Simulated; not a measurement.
# Sn2Er2Pd4, PBE: a self-consistent calculation at fixed positions

Program: an electronic-structure code (development build), plane waves with its own PAW datasets. The cell matches entry 1524842 of the Crystallography Open Database, at 1.047 times its volume per atom.

## Input

Lengths are in Å, energies in eV and positions fractional. Keys for the starting density, mixing and convergence are left out.

```yaml
crystal:
  lattice:
    - [0.0, 3.39714691, 3.39714691]
    - [3.39714691, 0.0, 3.39714691]
    - [6.79429382, 6.79429382, 0.0]
  atoms:
    - { symbol: Sn, position: [0.5, 0.5, 0.25] }
    - { symbol: Sn, position: [0.5, 0.5, 0.75] }
    - { symbol: Er, position: [0.0, 0.0, 0.0] }
    - { symbol: Er, position: [0.0, 0.0, 0.5] }
    - { symbol: Pd, position: [0.25, 0.25, 0.125] }
    - { symbol: Pd, position: [0.25, 0.25, 0.625] }
    - { symbol: Pd, position: [0.75, 0.75, 0.375] }
    - { symbol: Pd, position: [0.75, 0.75, 0.875] }
kpoints:
  mp_grid: { grid: [5, 5, 3], shift: [0.0, 0.0, 0.5] }
magnetization:
  spin_polarized: true
scf:
  occupations: { method: fermi_dirac }
hamiltonian:
  pseudopotentials: { kind: paw }
  xc: pbe
basis:
  ecutwfc: 420
```

## Result

- Free energy: -64120.8387 eV per cell, -8015.1048 eV per atom (its zero depends on the PAW datasets)
- Energy extrapolated to zero smearing: -64120.6676 eV per cell
- Valence electrons: 144
- k-points at the start of the run: 38 (the crystal's symmetry wasn't imposed)
- Spin: collinear
- Total spin moment of the cell: about 5.3 μB

Electrons near each atom are the smooth valence density's integral over a sphere (radii in Å: Sn 1.40, Er 1.40, Pd 1.40). The spheres may overlap, only waves up to 11 Å⁻¹ are summed, and the values aren't ionic charges. The spin moments are the program's own, from other spheres that don't overlap.

| Atom | Electrons | Spin moment, μB |
|---|---|---|
| Sn 1 | 12.27 | 0.00 |
| Sn 2 | 12.27 | 0.00 |
| Er 3 | 20.01 | 2.61 |
| Er 4 | 20.01 | 2.61 |
| Pd 5 | 17.28 | 0.01 |
| Pd 6 | 17.28 | 0.01 |
| Pd 7 | 17.28 | 0.01 |
| Pd 8 | 17.28 | 0.01 |

Long-wave Fourier components of the smooth valence density, as its integral over the cell times exp(-iG·r), in electrons:

| h k l | d, Å | Re | Im |
|---|---|---|---|
| 0 0 2 | 3.923 | 13.7 | 0.00 |
| 0 1 0 | 3.923 | 13.7 | 0.00 |
| 1 0 0 | 3.923 | 13.7 | 0.00 |
| 1 1 2 | 3.923 | 13.7 | 0.00 |
| 0 1 2 | 3.397 | -1.91 | 0.00 |
| 1 0 2 | 3.397 | -1.91 | 0.00 |
| 1 1 0 | 3.397 | -1.91 | 0.00 |
| 1 2 2 | 2.402 | 75.1 | 0.00 |
| 2 1 2 | 2.402 | 75.1 | 0.00 |
| 0 1 -2 | 2.402 | 75.1 | 0.00 |
| 1 0 -2 | 2.402 | 75.1 | 0.00 |
| 1 1 4 | 2.402 | 75.1 | 0.00 |
| 1 -1 0 | 2.402 | 75.1 | 0.00 |
| 0 1 4 | 2.049 | 10.2 | 0.00 |

This state isn't known to be the ground state. An open f shell has many self-consistent states, and a run often ends in a higher one.
